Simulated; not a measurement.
# N2Ir2Bi, BLYP: a self-consistent calculation at fixed positions

Program: an electronic-structure code (development build), plane waves with its own PAW datasets. The cell is a known structure type with other elements put in, at an estimated volume. It was generated, and needn't be a real material.

## Input

Lengths are in Å, energies in eV and positions fractional. Keys for the starting density, mixing and convergence are left out.

```yaml
crystal:
  lattice:
    - [0.0, 3.665227, 0.0]
    - [3.665227, 0.0, 0.0]
    - [1.832614, 1.832614, -5.852498]
  atoms:
    - { symbol: "N", position: [0.25, 0.75, 0.5] }
    - { symbol: "N", position: [0.75, 0.25, 0.5] }
    - { symbol: Ir, position: [0.344, 0.344, 0.312] }
    - { symbol: Ir, position: [0.656, 0.656, 0.688] }
    - { symbol: Bi, position: [0.0, 0.0, 0.0] }
kpoints:
  mp_grid: { grid: [5, 5, 3], shift: [0.0, 0.0, 0.0] }
magnetization:
  spin_polarized: false
scf:
  occupations: { method: fermi_dirac }
  lower_state_search: "off"
hamiltonian:
  pseudopotentials: { kind: paw }
  xc: blyp
basis:
  ecutwfc: 420
```

## Result

- Free energy: -37112.9758 eV per cell, -7422.5952 eV per atom (its zero depends on the PAW datasets)
- Energy extrapolated to zero smearing: -37112.9174 eV per cell
- Valence electrons: 59
- k-points at the start of the run: 24
- Spin: not polarised

Electrons near each atom are the smooth valence density's integral over a sphere (radii in Å: N 1.02, Ir 1.40, Bi 1.40). The spheres may overlap, only waves up to 11 Å⁻¹ are summed, and the values aren't ionic charges.

| Atom | Electrons |
|---|---|
| N 1 | 4.78 |
| N 2 | 4.78 |
| Ir 3 | 15.96 |
| Ir 4 | 15.96 |
| Bi 5 | 12.79 |

Long-wave Fourier components of the smooth valence density, as its integral over the cell times exp(-iG·r), in electrons:

| h k l | d, Å | Re | Im |
|---|---|---|---|
| 0 0 1 | 5.853 | -7.67 | 0.00 |
| 0 1 0 | 3.498 | -3.48 | 0.00 |
| 0 1 1 | 3.498 | -3.48 | 0.00 |
| 1 0 0 | 3.498 | -3.48 | 0.00 |
| 1 0 1 | 3.498 | -3.48 | 0.00 |
| 0 0 2 | 2.926 | 0.49 | 0.00 |
| 0 1 2 | 2.671 | 24.0 | 0.00 |
| 1 0 2 | 2.671 | 24.0 | 0.00 |
| 0 1 -1 | 2.671 | 24.0 | 0.00 |
| 1 0 -1 | 2.671 | 24.0 | 0.00 |
| 1 1 1 | 2.592 | 17.7 | 0.00 |
| 1 -1 0 | 2.592 | 17.7 | 0.00 |
| 1 1 2 | 2.370 | 5.34 | 0.00 |
| 1 1 0 | 2.370 | 5.35 | 0.00 |

This state isn't known to be the ground state.
